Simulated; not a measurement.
# F12Cs4Mn2K2, r2SCAN: a self-consistent calculation at fixed positions

Program: an electronic-structure code (development build), plane waves with its own PAW datasets. The cell is strained, with displaced atoms. It was generated, and needn't be a real material.

## Input

Lengths are in Å, energies in eV and positions fractional. Keys for the starting density, mixing and convergence are left out.

```yaml
crystal:
  lattice:
    - [-3.050185, 9.210317, 4.514438]
    - [5.936292, -0.00229, -0.107233]
    - [3.045605, 2.999633, -4.373352]
  atoms:
    - { symbol: F, position: [0.101634, 0.223108, 0.672517] }
    - { symbol: F, position: [0.615588, 0.226422, 0.181583] }
    - { symbol: F, position: [0.38875, 0.774904, 0.831267] }
    - { symbol: F, position: [0.905636, 0.795016, 0.318367] }
    - { symbol: F, position: [0.094111, 0.24066, 0.116853] }
    - { symbol: F, position: [0.605416, 0.18546, 0.612411] }
    - { symbol: F, position: [0.104307, 0.776953, 0.129784] }
    - { symbol: F, position: [0.612264, 0.796425, 0.607096] }
    - { symbol: F, position: [0.401731, 0.781158, 0.404434] }
    - { symbol: F, position: [0.894824, 0.771837, 0.90488] }
    - { symbol: F, position: [0.409378, 0.241796, 0.363293] }
    - { symbol: F, position: [0.891967, 0.194706, 0.909956] }
    - { symbol: Cs, position: [0.114465, 0.744283, 0.614337] }
    - { symbol: Cs, position: [0.62731, 0.747583, 0.141609] }
    - { symbol: Cs, position: [0.38451, 0.218094, 0.862195] }
    - { symbol: Cs, position: [0.889876, 0.250656, 0.369764] }
    - { symbol: Mn, position: [0.006775, 0.975232, 0.010757] }
    - { symbol: Mn, position: [0.490748, 0.99521, 0.501767] }
    - { symbol: K, position: [0.258563, 0.506461, 0.228051] }
    - { symbol: K, position: [0.749019, 0.506917, 0.761072] }
kpoints:
  mp_grid: { grid: [2, 4, 4], shift: [0.5, 0.0, 0.5] }
magnetization:
  spin_polarized: false
scf:
  occupations: { method: fermi_dirac }
  lower_state_search: "off"
hamiltonian:
  pseudopotentials: { kind: paw }
  xc: r2scan
basis:
  ecutwfc: 500
```

## Result

- Free energy: -43372.1187 eV per cell, -2168.6059 eV per atom (its zero depends on the PAW datasets)
- Energy extrapolated to zero smearing: -43371.7578 eV per cell
- Valence electrons: 168
- k-points at the start of the run: 16
- Spin: not polarised

Electrons near each atom are the smooth valence density's integral over a sphere (radii in Å: F 0.96, Cs 1.40, Mn 1.40, K 1.40). The spheres may overlap, only waves up to 11 Å⁻¹ are summed, and the values aren't ionic charges.

| Atom | Electrons |
|---|---|
| F 1 | 6.76 |
| F 2 | 6.76 |
| F 3 | 6.79 |
| F 4 | 6.80 |
| F 5 | 6.76 |
| F 6 | 6.80 |
| F 7 | 6.86 |
| F 8 | 6.77 |
| F 9 | 6.83 |
| F 10 | 6.80 |
| F 11 | 6.82 |
| F 12 | 6.76 |
| Cs 13 | 6.73 |
| Cs 14 | 6.73 |
| Cs 15 | 6.72 |
| Cs 16 | 6.74 |
| Mn 17 | 16.62 |
| Mn 18 | 16.77 |
| K 19 | 8.00 |
| K 20 | 7.96 |

Long-wave Fourier components of the smooth valence density, as its integral over the cell times exp(-iG·r), in electrons:

| h k l | d, Å | Re | Im |
|---|---|---|---|
| 1 0 0 | 10.107 | 0.86 | 0.34 |
| 0 0 1 | 5.194 | 1.16 | -3.87 |
| 0 1 1 | 5.134 | -2.83 | 2.36 |
| 2 0 0 | 5.053 | 34.6 | 0.32 |
| 1 -1 0 | 5.042 | -1.73 | -0.38 |
| 1 -1 -1 | 4.987 | 26.9 | -0.56 |
| 1 0 1 | 4.943 | 28.1 | -1.81 |
| 0 1 0 | 4.822 | 27.4 | 3.08 |
| 1 0 -1 | 4.352 | 44.0 | 2.95 |
| 2 -1 0 | 4.255 | 44.4 | 0.55 |
| 1 1 1 | 4.254 | 45.0 | -2.37 |
| 2 -1 -1 | 4.014 | 1.67 | -1.09 |
| 2 0 1 | 3.942 | -3.23 | -1.84 |
| 1 1 0 | 3.885 | 0.03 | 2.96 |

This state isn't known to be the ground state.
